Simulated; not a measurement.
# F2Cu2Lu2Se2, r2SCAN: a self-consistent calculation at fixed positions

Program: an electronic-structure code (development build), plane waves with its own PAW datasets. The cell is a known structure type with other elements put in, at an estimated volume. It was generated, and needn't be a real material.

## Input

Lengths are in Å, energies in eV and positions fractional. Keys for the starting density, mixing and convergence are left out.

```yaml
crystal:
  lattice:
    - [4.016134, 0.0, 0.0]
    - [0.0, 4.016134, 0.0]
    - [0.0, 0.0, 8.722061]
  atoms:
    - { symbol: F, position: [0.75, 0.25, 0.0] }
    - { symbol: F, position: [0.25, 0.75, 0.0] }
    - { symbol: Cu, position: [0.75, 0.25, 0.5] }
    - { symbol: Cu, position: [0.25, 0.75, 0.5] }
    - { symbol: Lu, position: [0.25, 0.25, 0.16395] }
    - { symbol: Lu, position: [0.75, 0.75, 0.83605] }
    - { symbol: Se, position: [0.25, 0.25, 0.67113] }
    - { symbol: Se, position: [0.75, 0.75, 0.32887] }
kpoints:
  mp_grid: { grid: [5, 5, 2], shift: [0.5, 0.5, 0.5] }
magnetization:
  spin_polarized: false
scf:
  occupations: { method: fermi_dirac, width: 0.0396 }
  lower_state_search: "off"
hamiltonian:
  pseudopotentials: { kind: paw }
  xc: r2scan
basis:
  ecutwfc: 500
```

## Result

- Free energy: -55332.4947 eV per cell, -6916.5618 eV per atom (its zero depends on the PAW datasets)
- Energy extrapolated to zero smearing: -55332.4658 eV per cell
- Valence electrons: 134
- k-points at the start of the run: 6
- Spin: not polarised

Electrons near each atom are the smooth valence density's integral over a sphere (radii in Å: F 0.96, Cu 1.40, Lu 1.40, Se 1.40). The spheres may overlap, only waves up to 11 Å⁻¹ are summed, and the values aren't ionic charges.

| Atom | Electrons |
|---|---|
| F 1 | 6.73 |
| F 2 | 6.73 |
| Cu 3 | 18.50 |
| Cu 4 | 18.50 |
| Lu 5 | 22.68 |
| Lu 6 | 22.68 |
| Se 7 | 15.19 |
| Se 8 | 15.19 |

Long-wave Fourier components of the smooth valence density, as its integral over the cell times exp(-iG·r), in electrons:

| h k l | d, Å | Re | Im |
|---|---|---|---|
| 0 0 1 | 8.722 | -13.3 | 0.00 |
| 0 0 2 | 4.361 | 12.0 | 0.00 |
| 0 1 1 | 3.648 | -10.9 | 0.00 |
| 0 1 -1 | 3.648 | 10.9 | 0.00 |
| 1 0 1 | 3.648 | -10.9 | 0.00 |
| 1 0 -1 | 3.648 | 10.9 | 0.00 |
| 0 1 2 | 2.954 | -48.0 | 0.00 |
| 0 1 -2 | 2.954 | 48.0 | 0.00 |
| 1 0 2 | 2.954 | -48.0 | 0.00 |
| 1 0 -2 | 2.954 | 48.0 | 0.00 |
| 0 0 3 | 2.907 | -30.6 | 0.00 |
| 1 1 0 | 2.840 | -15.1 | 0.00 |
| 1 -1 0 | 2.840 | 15.1 | 0.00 |
| 1 1 1 | 2.700 | -24.3 | 0.00 |

This state isn't known to be the ground state.
